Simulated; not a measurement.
# Cr2Rh8, r2SCAN: a self-consistent calculation at fixed positions

Program: an electronic-structure code (development build), plane waves with its own PAW datasets. The cell is a slab in vacuum. It was generated, and needn't be a real material.

## Input

Lengths are in Å, energies in eV and positions fractional. Keys for the starting density, mixing and convergence are left out.

```yaml
crystal:
  lattice:
    - [4.601991, 0.0, 0.0]
    - [-1.437484, 3.390627, 0.0]
    - [0.0, 0.0, 16.812303]
  atoms:
    - { symbol: Cr, position: [0.03248, 0.447738, 0.234345] }
    - { symbol: Cr, position: [0.020868, 0.937242, 0.469207] }
    - { symbol: Rh, position: [0.603501, 0.698781, 0.173738] }
    - { symbol: Rh, position: [0.611793, 0.225778, 0.427262] }
    - { symbol: Rh, position: [0.792077, 0.356875, 0.089503] }
    - { symbol: Rh, position: [0.799111, 0.871363, 0.314732] }
    - { symbol: Rh, position: [0.440872, 0.647929, 0.02998] }
    - { symbol: Rh, position: [0.447652, 0.186922, 0.281248] }
    - { symbol: Rh, position: [0.196659, 0.011001, 0.132907] }
    - { symbol: Rh, position: [0.189005, 0.520705, 0.373944] }
kpoints:
  mp_grid: { grid: [4, 5, 1], shift: [0.5, 0.5, 0.0] }
magnetization:
  spin_polarized: false
scf:
  occupations: { method: fermi_dirac }
  lower_state_search: "off"
hamiltonian:
  pseudopotentials: { kind: paw }
  xc: r2scan
basis:
  ecutwfc: 500
```

## Result

- Free energy: -58079.7853 eV per cell, -5807.9785 eV per atom (its zero depends on the PAW datasets)
- Energy extrapolated to zero smearing: -58079.5402 eV per cell
- Valence electrons: 164
- k-points at the start of the run: 10
- Spin: not polarised

Electrons near each atom are the smooth valence density's integral over a sphere (radii in Å: Cr 1.40, Rh 1.40). The spheres may overlap, only waves up to 11 Å⁻¹ are summed, and the values aren't ionic charges.

| Atom | Electrons |
|---|---|
| Cr 1 | 13.87 |
| Cr 2 | 13.17 |
| Rh 3 | 16.87 |
| Rh 4 | 16.36 |
| Rh 5 | 16.59 |
| Rh 6 | 16.78 |
| Rh 7 | 16.16 |
| Rh 8 | 16.78 |
| Rh 9 | 16.54 |
| Rh 10 | 16.59 |

Long-wave Fourier components of the smooth valence density, as its integral over the cell times exp(-iG·r), in electrons:

| h k l | d, Å | Re | Im |
|---|---|---|---|
| 0 0 1 | 16.812 | 0.72 | -107 |
| 0 0 2 | 8.406 | -5.92 | -0.47 |
| 0 0 3 | 5.604 | 0.21 | -31.8 |
| 1 0 0 | 4.237 | -6.85 | 4.46 |
| 0 0 4 | 4.203 | -5.86 | -2.25 |
| 1 0 1 | 4.109 | -10.5 | 2.38 |
| 1 0 -1 | 4.109 | -17.6 | -3.61 |
| 1 0 2 | 3.784 | -0.48 | 2.22 |
| 1 0 -2 | 3.784 | -4.09 | -3.54 |
| 0 1 0 | 3.391 | -3.86 | -1.35 |
| 1 0 3 | 3.380 | -10.6 | -1.34 |
| 1 0 -3 | 3.380 | -14.1 | -3.22 |
| 1 -1 0 | 3.364 | 1.71 | -1.48 |
| 0 0 5 | 3.362 | -7.61 | -13.6 |

This state isn't known to be the ground state.
